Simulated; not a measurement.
# In4Zn2Te8, PBE: a self-consistent calculation at fixed positions

Program: an electronic-structure code (development build), plane waves with its own PAW datasets. The cell is a slab in vacuum. It was generated, and needn't be a real material.

## Input

Lengths are in Å, energies in eV and positions fractional. Keys for the starting density, mixing and convergence are left out.

```yaml
crystal:
  lattice:
    - [6.029367, 0.0, 0.0]
    - [-0.058694, -6.040511, 0.0]
    - [0.0, 0.0, 23.192317]
  atoms:
    - { symbol: In, position: [0.713839, 0.700609, 0.096317] }
    - { symbol: In, position: [0.20314, 0.176254, 0.353092] }
    - { symbol: In, position: [0.693466, 0.214149, 0.239468] }
    - { symbol: In, position: [0.195825, 0.677121, 0.499063] }
    - { symbol: Zn, position: [0.276321, 0.185202, 0.100368] }
    - { symbol: Zn, position: [0.677752, 0.694118, 0.379264] }
    - { symbol: Te, position: [0.467227, 0.494173, 0.041262] }
    - { symbol: Te, position: [0.974273, 0.891355, 0.288834] }
    - { symbol: Te, position: [0.463105, 0.944174, 0.158638] }
    - { symbol: Te, position: [0.948825, 0.441671, 0.423005] }
    - { symbol: Te, position: [0.948771, 0.950867, 0.041661] }
    - { symbol: Te, position: [0.46565, 0.442557, 0.29849] }
    - { symbol: Te, position: [0.959904, 0.412397, 0.156818] }
    - { symbol: Te, position: [0.487574, 0.97014, 0.434762] }
kpoints:
  mp_grid: { grid: [3, 3, 1], shift: [0.5, 0.5, 0.0] }
magnetization:
  spin_polarized: false
scf:
  occupations: { method: fermi_dirac }
  lower_state_search: "off"
hamiltonian:
  pseudopotentials: { kind: paw }
  xc: pbe
basis:
  ecutwfc: 420
```

## Result

- Free energy: -84866.5391 eV per cell, -6061.8956 eV per atom (its zero depends on the PAW datasets)
- Energy extrapolated to zero smearing: -84866.4111 eV per cell
- Valence electrons: 204
- k-points at the start of the run: 5
- Spin: not polarised

Electrons near each atom are the smooth valence density's integral over a sphere (radii in Å: In 1.40, Zn 1.40, Te 1.40). The spheres may overlap, only waves up to 11 Å⁻¹ are summed, and the values aren't ionic charges.

| Atom | Electrons |
|---|---|
| In 1 | 12.08 |
| In 2 | 11.60 |
| In 3 | 11.68 |
| In 4 | 11.39 |
| Zn 5 | 11.48 |
| Zn 6 | 11.38 |
| Te 7 | 14.32 |
| Te 8 | 14.13 |
| Te 9 | 14.34 |
| Te 10 | 14.27 |
| Te 11 | 14.17 |
| Te 12 | 14.38 |
| Te 13 | 14.16 |
| Te 14 | 14.20 |

Long-wave Fourier components of the smooth valence density, as its integral over the cell times exp(-iG·r), in electrons:

| h k l | d, Å | Re | Im |
|---|---|---|---|
| 0 0 1 | 23.192 | 2.69 | -124 |
| 0 0 2 | 11.596 | 12.7 | -4.16 |
| 0 0 3 | 7.731 | 4.43 | -57.3 |
| 0 1 0 | 6.040 | -1.23 | 2.72 |
| 1 0 0 | 6.029 | -6.87 | 3.52 |
| 0 1 1 | 5.846 | -4.31 | -10.6 |
| 0 1 -1 | 5.846 | 15.4 | -4.92 |
| 1 0 1 | 5.835 | 5.31 | 15.7 |
| 1 0 -1 | 5.835 | -14.2 | 3.54 |
| 0 0 4 | 5.798 | -13.7 | -16.0 |
| 0 1 2 | 5.357 | -8.20 | 18.8 |
| 0 1 -2 | 5.357 | -5.25 | 26.7 |
| 1 0 2 | 5.349 | 2.23 | -10.3 |
| 1 0 -2 | 5.349 | 1.34 | -14.9 |

This state isn't known to be the ground state.
